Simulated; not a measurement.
# Cr3AlB4, a composed functional: a self-consistent calculation at fixed positions

Program: an electronic-structure code (development build), plane waves with its own PAW datasets. The cell is strained, with displaced atoms. It was generated, and needn't be a real material.

## Input

Lengths are in Å, energies in eV and positions fractional. Keys for the starting density, mixing and convergence are left out.

```yaml
crystal:
  lattice:
    - [2.85237, -0.000472, 0.043475]
    - [-0.000476, 2.916792, 0.010784]
    - [0.118467, 0.029168, 8.150564]
  atoms:
    - { symbol: Cr, position: [0.532566, 0.040057, 0.998251] }
    - { symbol: Cr, position: [0.950565, 0.026162, 0.275076] }
    - { symbol: Cr, position: [0.951582, 0.968684, 0.688114] }
    - { symbol: Al, position: [0.517926, 0.45674, 0.489081] }
    - { symbol: B, position: [0.992361, 0.550645, 0.122909] }
    - { symbol: B, position: [0.023953, 0.451635, 0.921309] }
    - { symbol: B, position: [0.497453, 0.482669, 0.23511] }
    - { symbol: B, position: [0.539633, 0.418768, 0.776747] }
kpoints:
  mp_grid: { grid: [4, 4, 1], shift: [0, 0, 0] }
magnetization:
  spin_polarized: false
scf:
  occupations: { method: fermi_dirac, width: 0.1204 }
hamiltonian:
  pseudopotentials: { kind: paw }
  xc:
    exchange: pbe
    correlation: pbe
    exx: { coeff: 0.271, omega: 0.171 }
basis:
  ecutwfc: 420
```

## Result

The hybrid ran on the mesh above. Its free energy and density were then corrected to a 6×6×3 mesh, by adding the change that a PBE run showed between the two meshes.

- Free energy: -11289.7718 eV per cell, -1411.2215 eV per atom (its zero depends on the PAW datasets)
- Valence electrons: 57
- k-points at the start of the run: 10
- Spin: not polarised

Electrons near each atom are the smooth valence density's integral over a sphere (radii in Å: Cr 1.40, Al 1.40, B 1.15). The spheres may overlap, only waves up to 11 Å⁻¹ are summed, and the values aren't ionic charges.

| Atom | Electrons |
|---|---|
| Cr 1 | 14.56 |
| Cr 2 | 14.91 |
| Cr 3 | 14.16 |
| Al 4 | 2.70 |
| B 5 | 4.03 |
| B 6 | 3.62 |
| B 7 | 3.80 |
| B 8 | 3.43 |

Long-wave Fourier components of the smooth valence density, as its integral over the cell times exp(-iG·r), in electrons:

| h k l | d, Å | Re | Im |
|---|---|---|---|
| 0 0 1 | 8.148 | 8.65 | -1.46 |
| 0 0 2 | 4.074 | -8.88 | -4.06 |
| 0 1 0 | 2.917 | 21.6 | -3.07 |
| 1 0 0 | 2.851 | 8.08 | 7.75 |
| 0 1 1 | 2.752 | -0.01 | -2.80 |
| 0 1 -1 | 2.740 | 4.20 | -2.69 |
| 1 0 1 | 2.717 | -11.1 | -0.61 |
| 0 0 3 | 2.716 | 18.9 | 5.08 |
| 1 0 -1 | 2.667 | -11.0 | 1.09 |
| 0 1 2 | 2.380 | -1.95 | -4.20 |
| 1 0 2 | 2.369 | -16.9 | -6.11 |
| 0 1 -2 | 2.363 | -6.35 | 1.25 |
| 1 0 -2 | 2.304 | -18.3 | 0.75 |
| 1 -1 0 | 2.039 | 5.63 | 3.01 |

This state isn't known to be the ground state.
